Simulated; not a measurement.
# CaPb3, a composed functional: a self-consistent calculation at fixed positions

Program: an electronic-structure code (development build), plane waves with its own PAW datasets. The cell is strained, with displaced atoms. It was generated, and needn't be a real material.

## Input

Lengths are in Å, energies in eV and positions fractional. Keys for the starting density, mixing and convergence are left out.

```yaml
crystal:
  lattice:
    - [5.060227, -0.16696, 0.011034]
    - [-0.16696, 4.907986, 0.024726]
    - [0.011034, 0.024726, 5.14709]
  atoms:
    - { symbol: Ca, position: [0.983026, 0.007664, 0.977178] }
    - { symbol: Pb, position: [0.982117, 0.508505, 0.54143] }
    - { symbol: Pb, position: [0.494505, 0.025003, 0.503756] }
    - { symbol: Pb, position: [0.523411, 0.469377, 0.007945] }
kpoints:
  mp_grid: { grid: [2, 3, 2], shift: [0, 0, 0] }
magnetization:
  spin_polarized: false
scf:
  occupations: { method: fermi_dirac }
hamiltonian:
  pseudopotentials: { kind: paw }
  xc: { exchange: pbe, correlation: pbe, exx: { coeff: 0.139 } }
basis:
  ecutwfc: 420
```

## Result

The hybrid ran on the mesh above. Its free energy and density were then corrected to a 4×4×4 mesh, by adding the change that a PBE run showed between the two meshes.

- Free energy: -37538.6765 eV per cell, -9384.6691 eV per atom (its zero depends on the PAW datasets)
- Valence electrons: 52
- k-points at the start of the run: 8
- Spin: not polarised

Electrons near each atom are the smooth valence density's integral over a sphere (radii in Å: Ca 1.40, Pb 1.40). The spheres may overlap, only waves up to 11 Å⁻¹ are summed, and the values aren't ionic charges.

| Atom | Electrons |
|---|---|
| Ca 1 | 8.36 |
| Pb 2 | 11.99 |
| Pb 3 | 11.98 |
| Pb 4 | 12.00 |

Long-wave Fourier components of the smooth valence density, as its integral over the cell times exp(-iG·r), in electrons:

| h k l | d, Å | Re | Im |
|---|---|---|---|
| 0 0 1 | 5.147 | -2.99 | 3.68 |
| 1 0 0 | 5.052 | -3.23 | 3.29 |
| 0 1 0 | 4.900 | -3.13 | -3.54 |
| 1 -1 0 | 3.641 | -2.85 | -5.14 |
| 1 0 1 | 3.614 | -2.50 | 4.76 |
| 1 0 -1 | 3.597 | -1.93 | -2.09 |
| 0 1 1 | 3.567 | -2.74 | -1.77 |
| 0 1 -1 | 3.531 | -2.45 | -0.36 |
| 1 1 0 | 3.405 | -2.33 | 1.26 |
| 1 -1 -1 | 2.978 | 26.6 | 2.58 |
| 1 -1 1 | 2.967 | 26.7 | -0.64 |
| 1 1 1 | 2.853 | 26.1 | -1.40 |
| 1 1 -1 | 2.826 | 25.7 | 1.71 |
| 0 0 2 | 2.573 | 22.5 | -2.62 |

This state isn't known to be the ground state.
